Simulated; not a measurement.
# AuGeS4Li2, LDA with spin-orbit coupling: a self-consistent calculation at fixed positions

Program: an electronic-structure code (development build), plane waves with its own PAW datasets. The cell is a known structure type with other elements put in, at an estimated volume. It was generated, and needn't be a real material.

## Input

Lengths are in Å, energies in eV and positions fractional. Keys for the starting density, mixing and convergence are left out.

```yaml
crystal:
  lattice:
    - [-3.204698, 3.204698, 3.812924]
    - [3.204698, -3.204698, 3.812924]
    - [3.204698, 3.204698, -3.812924]
  atoms:
    - { symbol: Au, position: [0.0, 0.0, 0.0] }
    - { symbol: Ge, position: [0.5, 0.5, 0.0] }
    - { symbol: S, position: [0.4654, 0.4654, 0.606] }
    - { symbol: S, position: [0.5346, 0.1406, 0.0] }
    - { symbol: S, position: [0.8594, 0.8594, 0.394] }
    - { symbol: S, position: [0.1406, 0.5346, 0.0] }
    - { symbol: Li, position: [0.75, 0.25, 0.5] }
    - { symbol: Li, position: [0.25, 0.75, 0.5] }
kpoints:
  mp_grid: { grid: [4, 4, 4], shift: [0.5, 0.5, 0.5] }
magnetization:
  noncollinear: true
  spin_orbit: true
scf:
  occupations: { method: fermi_dirac }
hamiltonian:
  pseudopotentials: { kind: paw_fr }
  xc: lda
basis:
  ecutwfc: 420
```

## Result

- Free energy: -21001.3592 eV per cell, -2625.1699 eV per atom (its zero depends on the PAW datasets)
- Energy extrapolated to zero smearing: -21001.2877 eV per cell
- Valence electrons: 63
- k-points at the start of the run: 64 (the crystal's symmetry wasn't imposed)
- Spin: spinor wavefunctions, with every site's spin moment under 0.01 μB

Electrons near each atom are the smooth valence density's integral over a sphere (radii in Å: Au 1.40, Ge 1.40, S 1.32, Li 1.40). The spheres may overlap, only waves up to 11 Å⁻¹ are summed, and the values aren't ionic charges.

| Atom | Electrons |
|---|---|
| Au 1 | 17.45 |
| Ge 2 | 13.65 |
| S 3 | 5.30 |
| S 4 | 5.30 |
| S 5 | 5.30 |
| S 6 | 5.30 |
| Li 7 | 2.94 |
| Li 8 | 2.94 |

Long-wave Fourier components of the smooth valence density, as its integral over the cell times exp(-iG·r), in electrons:

| h k l | d, Å | Re | Im |
|---|---|---|---|
| 1 0 0 | 4.907 | 0.82 | 0.00 |
| 0 1 0 | 4.907 | 0.82 | 0.00 |
| 0 1 -1 | 4.907 | 0.82 | 0.00 |
| 1 0 -1 | 4.907 | 0.82 | 0.00 |
| 0 0 1 | 4.532 | 23.8 | 0.00 |
| 1 -1 0 | 4.532 | 23.8 | 0.00 |
| 1 1 -1 | 3.813 | 13.9 | 0.00 |
| 1 -1 1 | 3.205 | 17.0 | 0.00 |
| 1 -1 -1 | 3.205 | 17.0 | 0.00 |
| 0 2 -1 | 2.918 | 24.1 | -7.95 |
| 1 1 0 | 2.918 | 24.1 | 7.95 |
| 1 1 -2 | 2.918 | 24.1 | 7.95 |
| 2 0 -1 | 2.918 | 24.1 | -7.95 |
| 1 0 1 | 2.683 | 2.65 | -4.29 |

This state isn't known to be the ground state.
